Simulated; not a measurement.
# InKRb2F6, PBE: a self-consistent calculation at fixed positions

Program: an electronic-structure code (development build), plane waves with its own PAW datasets. The cell matches entry 1529482 of the Crystallography Open Database, at 1.026 times its volume per atom.

## Input

Lengths are in Å, energies in eV and positions fractional. Keys for the starting density, mixing and convergence are left out.

```yaml
crystal:
  lattice:
    - [0.0, 4.584931, 4.584931]
    - [4.584931, 0.0, 4.584931]
    - [4.584931, 4.584931, 0.0]
  atoms:
    - { symbol: In, position: [0.0, 0.0, 0.0] }
    - { symbol: K, position: [0.5, 0.5, 0.5] }
    - { symbol: Rb, position: [0.25, 0.25, 0.25] }
    - { symbol: Rb, position: [0.75, 0.75, 0.75] }
    - { symbol: F, position: [0.228, 0.228, 0.772] }
    - { symbol: F, position: [0.772, 0.772, 0.228] }
    - { symbol: F, position: [0.772, 0.228, 0.228] }
    - { symbol: F, position: [0.228, 0.772, 0.772] }
    - { symbol: F, position: [0.228, 0.772, 0.228] }
    - { symbol: F, position: [0.772, 0.228, 0.772] }
kpoints:
  mp_grid: { grid: [4, 4, 4], shift: [0.0, 0.0, 0.0] }
magnetization:
  spin_polarized: false
scf:
  occupations: { method: fermi_dirac }
  lower_state_search: "off"
hamiltonian:
  pseudopotentials: { kind: paw }
  xc: pbe
basis:
  ecutwfc: 420
```

## Result

- Free energy: -18531.0524 eV per cell, -1853.1052 eV per atom (its zero depends on the PAW datasets)
- Energy extrapolated to zero smearing: -18531.0524 eV per cell
- Valence electrons: 82
- k-points at the start of the run: 8
- Spin: not polarised

Electrons near each atom are the smooth valence density's integral over a sphere (radii in Å: In 1.40, K 1.40, Rb 1.40, F 0.96). The spheres may overlap, only waves up to 11 Å⁻¹ are summed, and the values aren't ionic charges.

| Atom | Electrons |
|---|---|
| In 1 | 11.68 |
| K 2 | 7.94 |
| Rb 3 | 7.44 |
| Rb 4 | 7.44 |
| F 5 | 6.70 |
| F 6 | 6.70 |
| F 7 | 6.70 |
| F 8 | 6.70 |
| F 9 | 6.70 |
| F 10 | 6.70 |

Long-wave Fourier components of the smooth valence density, as its integral over the cell times exp(-iG·r), in electrons:

| h k l | d, Å | Re | Im |
|---|---|---|---|
| 0 1 0 | 5.294 | 8.63 | 0.00 |
| 1 0 0 | 5.294 | 8.63 | 0.00 |
| 1 1 1 | 5.294 | 8.63 | 0.00 |
| 0 0 1 | 5.294 | 8.63 | 0.00 |
| 0 1 1 | 4.585 | 17.6 | 0.00 |
| 1 0 1 | 4.585 | 17.6 | 0.00 |
| 1 1 0 | 4.585 | 17.6 | 0.00 |
| 1 -1 0 | 3.242 | 11.9 | 0.00 |
| 1 2 1 | 3.242 | 11.9 | 0.00 |
| 2 1 1 | 3.242 | 11.9 | 0.00 |
| 0 1 -1 | 3.242 | 11.9 | 0.00 |
| 1 0 -1 | 3.242 | 11.9 | 0.00 |
| 1 1 2 | 3.242 | 11.9 | 0.00 |
| 0 2 1 | 2.765 | 0.94 | 0.00 |

This state isn't known to be the ground state.
